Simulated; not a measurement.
# WSr2O6Ir, r2SCAN: a self-consistent calculation at fixed positions

Program: an electronic-structure code (development build), plane waves with its own PAW datasets. The cell is a known structure type with other elements put in, then strained and with its atoms displaced. It was generated, and needn't be a real material.

## Input

Lengths are in Å, energies in eV and positions fractional. Keys for the starting density, mixing and convergence are left out.

```yaml
crystal:
  lattice:
    - [-0.055281, 3.972126, 3.860855]
    - [4.015485, 0.004894, 3.80068]
    - [4.121054, 4.017519, -0.100675]
  atoms:
    - { symbol: W, position: [0.99889, 0.005326, 0.997658] }
    - { symbol: Sr, position: [0.246995, 0.248591, 0.25265] }
    - { symbol: Sr, position: [0.756283, 0.740819, 0.750794] }
    - { symbol: O, position: [0.753547, 0.248287, 0.250023] }
    - { symbol: O, position: [0.245922, 0.74873, 0.249388] }
    - { symbol: O, position: [0.248739, 0.746763, 0.75356] }
    - { symbol: O, position: [0.751932, 0.248786, 0.750962] }
    - { symbol: O, position: [0.249911, 0.2422, 0.759926] }
    - { symbol: O, position: [0.743639, 0.753286, 0.251875] }
    - { symbol: Ir, position: [0.511201, 0.500294, 0.497764] }
kpoints:
  mp_grid: { grid: [4, 4, 4], shift: [0.0, 0.0, 0.5] }
magnetization:
  spin_polarized: false
scf:
  occupations: { method: cold, width: 0.1705 }
  lower_state_search: "off"
hamiltonian:
  pseudopotentials: { kind: paw }
  xc: r2scan
total_charge: 1
basis:
  ecutwfc: 500
```

## Result

- Free energy: -32888.4749 eV per cell, -3288.8475 eV per atom (its zero depends on the PAW datasets)
- Energy extrapolated to zero smearing: -32888.4749 eV per cell
- Valence electrons: 86
- k-points at the start of the run: 32
- Spin: not polarised

Electrons near each atom are the smooth valence density's integral over a sphere (radii in Å: W 1.40, Sr 1.40, O 0.95, Ir 1.40). The spheres may overlap, only waves up to 11 Å⁻¹ are summed, and the values aren't ionic charges.

| Atom | Electrons |
|---|---|
| W 1 | 12.88 |
| Sr 2 | 7.97 |
| Sr 3 | 7.97 |
| O 4 | 5.73 |
| O 5 | 5.74 |
| O 6 | 5.71 |
| O 7 | 5.77 |
| O 8 | 5.79 |
| O 9 | 5.82 |
| Ir 10 | 16.46 |

Long-wave Fourier components of the smooth valence density, as its integral over the cell times exp(-iG·r), in electrons:

| h k l | d, Å | Re | Im |
|---|---|---|---|
| 0 0 1 | 4.700 | -2.70 | -0.06 |
| 1 0 0 | 4.630 | -2.47 | 0.96 |
| 1 1 1 | 4.543 | -2.96 | 0.63 |
| 0 1 0 | 4.539 | -3.07 | -0.28 |
| 0 1 1 | 4.093 | 19.5 | -0.52 |
| 1 0 1 | 3.992 | 19.3 | -0.65 |
| 1 1 0 | 3.879 | 19.1 | -1.49 |
| 1 1 2 | 2.875 | 16.1 | -0.72 |
| 1 0 -1 | 2.874 | 16.1 | -1.32 |
| 1 -1 0 | 2.841 | 15.8 | -0.48 |
| 0 1 -1 | 2.796 | 15.6 | -0.38 |
| 2 1 1 | 2.768 | 15.2 | -1.60 |
| 1 2 1 | 2.760 | 15.2 | -0.49 |
| 0 1 2 | 2.489 | -2.08 | -0.24 |

This state isn't known to be the ground state.
